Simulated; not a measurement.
# Mn4Ge4Ho4, PBE: a self-consistent calculation at fixed positions

Program: an electronic-structure code (development build), plane waves with its own PAW datasets. The cell matches entry 1533953 of the Crystallography Open Database, at 0.986 times its volume per atom.

## Input

Lengths are in Å, energies in eV and positions fractional. Keys for the starting density, mixing and convergence are left out.

```yaml
crystal:
  lattice:
    - [6.972218, 0.0, 0.0]
    - [0.0, 4.071274, 0.0]
    - [0.0, 0.0, 8.064924]
  atoms:
    - { symbol: Mn, position: [0.134, 0.25, 0.069] }
    - { symbol: Mn, position: [0.366, 0.75, 0.569] }
    - { symbol: Mn, position: [0.634, 0.25, 0.431] }
    - { symbol: Mn, position: [0.866, 0.75, 0.931] }
    - { symbol: Ge, position: [0.262, 0.25, 0.381] }
    - { symbol: Ge, position: [0.238, 0.75, 0.881] }
    - { symbol: Ge, position: [0.762, 0.25, 0.119] }
    - { symbol: Ge, position: [0.738, 0.75, 0.619] }
    - { symbol: Ho, position: [0.033, 0.25, 0.681] }
    - { symbol: Ho, position: [0.467, 0.75, 0.181] }
    - { symbol: Ho, position: [0.533, 0.25, 0.819] }
    - { symbol: Ho, position: [0.967, 0.75, 0.319] }
kpoints:
  mp_grid: { grid: [3, 5, 3], shift: [0.0, 0.5, 0.5] }
magnetization:
  spin_polarized: false
scf:
  occupations: { method: fermi_dirac }
  lower_state_search: "off"
hamiltonian:
  pseudopotentials: { kind: paw }
  xc: pbe
basis:
  ecutwfc: 420
```

## Result

- Free energy: -78045.4280 eV per cell, -6503.7857 eV per atom (its zero depends on the PAW datasets)
- Energy extrapolated to zero smearing: -78043.9247 eV per cell
- Valence electrons: 200
- k-points at the start of the run: 12
- Spin: not polarised

Electrons near each atom are the smooth valence density's integral over a sphere (radii in Å: Mn 1.40, Ge 1.40, Ho 1.40). The spheres may overlap, only waves up to 11 Å⁻¹ are summed, and the values aren't ionic charges.

| Atom | Electrons |
|---|---|
| Mn 1 | 14.35 |
| Mn 2 | 14.35 |
| Mn 3 | 14.35 |
| Mn 4 | 14.35 |
| Ge 5 | 13.10 |
| Ge 6 | 13.10 |
| Ge 7 | 13.10 |
| Ge 8 | 13.10 |
| Ho 9 | 19.00 |
| Ho 10 | 19.00 |
| Ho 11 | 19.00 |
| Ho 12 | 19.00 |

Long-wave Fourier components of the smooth valence density, as its integral over the cell times exp(-iG·r), in electrons:

| h k l | d, Å | Re | Im |
|---|---|---|---|
| 1 0 1 | 5.274 | 5.31 | 0.00 |
| 1 0 -1 | 5.274 | 5.31 | 0.00 |
| 0 0 2 | 4.032 | -6.86 | 0.00 |
| 0 1 1 | 3.634 | 6.71 | 0.00 |
| 0 1 -1 | 3.634 | -6.71 | 0.00 |
| 1 0 2 | 3.491 | 6.67 | 0.00 |
| 1 0 -2 | 3.491 | -6.67 | 0.00 |
| 2 0 0 | 3.486 | 7.87 | 0.00 |
| 1 1 1 | 3.223 | 4.99 | 0.00 |
| 1 1 -1 | 3.223 | 4.99 | 0.00 |
| 1 -1 1 | 3.223 | -4.99 | 0.00 |
| 1 -1 -1 | 3.223 | -4.99 | 0.00 |
| 2 0 1 | 3.200 | 6.81 | 0.00 |
| 2 0 -1 | 3.200 | -6.81 | 0.00 |

This state isn't known to be the ground state.
